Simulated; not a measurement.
# NiMn3N, LC-ωPBE: a self-consistent calculation at fixed positions

Program: an electronic-structure code (development build), plane waves with its own PAW datasets. The cell is strained, with displaced atoms. It was generated, and needn't be a real material.

## Input

Lengths are in Å, energies in eV and positions fractional. Keys for the starting density, mixing and convergence are left out.

```yaml
crystal:
  lattice:
    - [3.888951, 0.024451, -0.046768]
    - [0.024451, 3.895187, 0.023143]
    - [-0.046768, 0.023143, 4.021404]
  atoms:
    - { symbol: Ni, position: [0.982914, 0.001534, 0.986363], spin: 2.0 }
    - { symbol: Mn, position: [0.032817, 0.480013, 0.477042], spin: 4.5 }
    - { symbol: Mn, position: [0.477827, 0.05993, 0.511367], spin: 4.5 }
    - { symbol: Mn, position: [0.502362, 0.523288, 0.991791], spin: 4.5 }
    - { symbol: "N", position: [0.487688, 0.481565, 0.489583] }
kpoints:
  mp_grid: { grid: [5, 5, 5], shift: [0, 0, 0] }
magnetization:
  spin_polarized: true
scf:
  occupations: { method: fermi_dirac }
hamiltonian:
  pseudopotentials: { kind: paw }
  xc: lc_wpbe
basis:
  ecutwfc: 420
```

## Result

- Free energy: -17920.0728 eV per cell, -3584.0146 eV per atom (its zero depends on the PAW datasets)
- Energy extrapolated to zero smearing: -17920.0728 eV per cell
- Valence electrons: 68
- k-points at the start of the run: 63
- Spin: collinear
- Total spin moment of the cell: about 12.1 μB

Electrons near each atom are the smooth valence density's integral over a sphere (radii in Å: Ni 1.38, Mn 1.40, N 1.02). The spheres may overlap, only waves up to 11 Å⁻¹ are summed, and the values aren't ionic charges. The spin moments are the program's own, from other spheres that don't overlap.

| Atom | Electrons | Spin moment, μB |
|---|---|---|
| Ni 1 | 17.47 | 0.94 |
| Mn 2 | 15.00 | 3.14 |
| Mn 3 | 15.28 | 2.91 |
| Mn 4 | 14.58 | 3.56 |
| N 5 | 5.48 | -0.10 |

Long-wave Fourier components of the smooth valence density, as the integral over the cell of the density times exp(-iG·r), in electrons:

| h k l | d, Å | Re | Im |
|---|---|---|---|
| 0 0 1 | 4.020 | -0.63 | 0.80 |
| 0 1 0 | 3.895 | -1.22 | -4.76 |
| 1 0 0 | 3.888 | -0.77 | -2.59 |
| 1 0 -1 | 2.829 | 6.87 | 6.55 |
| 0 1 1 | 2.814 | 6.99 | 9.52 |
| 0 1 -1 | 2.781 | 6.95 | 3.68 |
| 1 1 0 | 2.769 | 6.39 | 3.51 |
| 1 0 1 | 2.762 | 6.11 | 3.91 |
| 1 -1 0 | 2.734 | 7.99 | 1.04 |
| 1 1 -1 | 2.290 | 33.9 | -5.30 |
| 1 -1 -1 | 2.288 | 31.9 | 2.16 |
| 1 1 1 | 2.272 | 33.6 | -1.54 |
| 1 -1 1 | 2.235 | 32.4 | 5.77 |
| 0 0 2 | 2.010 | 34.6 | 3.92 |

This state isn't known to be the ground state.
